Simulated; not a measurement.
# Pb2S2, PBE: a self-consistent calculation at fixed positions

Program: an electronic-structure code (development build), plane waves with its own PAW datasets. The cell is strained, with displaced atoms. It was generated, and needn't be a real material.

## Input

Lengths are in Å, energies in eV and positions fractional. Keys for the starting density, mixing and convergence are left out.

```yaml
crystal:
  lattice:
    - [3.002589, 3.049553, 0.024419]
    - [2.981888, -3.028563, 0.005825]
    - [1.038836, -0.033684, -12.093914]
  atoms:
    - { symbol: Pb, position: [0.776356, 0.761457, 0.355472] }
    - { symbol: Pb, position: [0.214423, 0.249413, 0.639618] }
    - { symbol: S, position: [0.272125, 0.23065, 0.429037] }
    - { symbol: S, position: [0.661888, 0.701831, 0.621591] }
kpoints:
  mp_grid: { grid: [4, 4, 2], shift: [0.5, 0.0, 0.5] }
magnetization:
  spin_polarized: false
scf:
  occupations: { method: fermi_dirac, width: 0.0101 }
  lower_state_search: "off"
hamiltonian:
  pseudopotentials: { kind: paw }
  xc: pbe
basis:
  ecutwfc: 420
```

## Result

- Free energy: -25617.9946 eV per cell, -6404.4987 eV per atom (its zero depends on the PAW datasets)
- Energy extrapolated to zero smearing: -25617.9946 eV per cell
- Valence electrons: 40
- k-points at the start of the run: 16
- Spin: not polarised

Electrons near each atom are the smooth valence density's integral over a sphere (radii in Å: Pb 1.40, S 1.32). The spheres may overlap, only waves up to 11 Å⁻¹ are summed, and the values aren't ionic charges.

| Atom | Electrons |
|---|---|
| Pb 1 | 11.75 |
| Pb 2 | 11.92 |
| S 3 | 5.20 |
| S 4 | 5.18 |

Long-wave Fourier components of the smooth valence density, as its integral over the cell times exp(-iG·r), in electrons:

| h k l | d, Å | Re | Im |
|---|---|---|---|
| 0 0 1 | 12.099 | -26.1 | 1.35 |
| 0 0 2 | 6.049 | -1.58 | -1.28 |
| 1 0 0 | 4.273 | 1.10 | -0.47 |
| 0 1 0 | 4.242 | 0.02 | -0.20 |
| 1 0 1 | 4.098 | 10.2 | 0.48 |
| 0 1 1 | 4.082 | 10.5 | -0.45 |
| 0 0 3 | 4.033 | 18.8 | -0.09 |
| 1 0 -1 | 3.963 | -10.7 | 1.99 |
| 0 1 -1 | 3.928 | -10.4 | 2.49 |
| 1 0 2 | 3.582 | -12.2 | -1.61 |
| 0 1 2 | 3.578 | -11.0 | -0.57 |
| 1 0 -2 | 3.405 | 9.71 | -3.21 |
| 0 1 -2 | 3.377 | 10.8 | -4.08 |
| 1 -1 0 | 3.039 | 20.1 | 0.93 |

This state isn't known to be the ground state.
